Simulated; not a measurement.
# Sc2As2, a composed functional: a self-consistent calculation at fixed positions

Program: an electronic-structure code (development build), plane waves with its own PAW datasets. The cell is strained, with displaced atoms. It was generated, and needn't be a real material.

## Input

Lengths are in Å, energies in eV and positions fractional. Keys for the starting density, mixing and convergence are left out.

```yaml
crystal:
  lattice:
    - [-2.776217, 5.538466, 2.757282]
    - [2.776781, -0.009014, 2.775873]
    - [2.770685, 2.767927, -0.002918]
  atoms:
    - { symbol: Sc, position: [0.002594, 0.01265, 0.994238] }
    - { symbol: Sc, position: [0.50046, 0.500031, 4.1e-05] }
    - { symbol: As, position: [0.243205, 0.755353, 0.508697] }
    - { symbol: As, position: [0.744533, 0.246345, 0.491215] }
kpoints:
  mp_grid: { grid: [3, 5, 6], shift: [0.5, 0.5, 0.0] }
magnetization:
  spin_polarized: false
scf:
  occupations: { method: fermi_dirac }
  lower_state_search: "off"
hamiltonian:
  pseudopotentials: { kind: paw }
  xc: { exchange: r2scan, correlation: pbesol }
basis:
  ecutwfc: 500
```

## Result

- Free energy: -14035.2820 eV per cell, -3508.8205 eV per atom (its zero depends on the PAW datasets)
- Energy extrapolated to zero smearing: -14035.2760 eV per cell
- Valence electrons: 52
- k-points at the start of the run: 46
- Spin: not polarised

Electrons near each atom are the smooth valence density's integral over a sphere (radii in Å: Sc 1.40, As 1.40). The spheres may overlap, only waves up to 11 Å⁻¹ are summed, and the values aren't ionic charges.

| Atom | Electrons |
|---|---|
| Sc 1 | 9.42 |
| Sc 2 | 9.41 |
| As 3 | 14.34 |
| As 4 | 14.33 |

Long-wave Fourier components of the smooth valence density, as its integral over the cell times exp(-iG·r), in electrons:

| h k l | d, Å | Re | Im |
|---|---|---|---|
| 1 0 0 | 6.393 | 0.11 | -0.12 |
| 0 1 0 | 3.351 | 0.60 | -0.55 |
| 1 0 1 | 3.344 | 1.11 | 0.20 |
| 0 1 1 | 3.344 | -1.82 | -0.29 |
| 1 -1 0 | 3.211 | -8.02 | -0.53 |
| 0 0 1 | 3.201 | -8.00 | 0.23 |
| 1 1 1 | 3.197 | -7.96 | -1.13 |
| 2 0 0 | 3.196 | -7.96 | -1.90 |
| 1 -1 -1 | 2.774 | 30.7 | 0.98 |
| 1 1 0 | 2.773 | 30.8 | 0.06 |
| 2 0 1 | 2.771 | 30.7 | 1.47 |
| 2 -1 0 | 2.549 | -0.67 | 0.24 |
| 1 0 -1 | 2.543 | -1.07 | -0.31 |
| 2 1 1 | 2.538 | 1.33 | -0.28 |

This state isn't known to be the ground state.
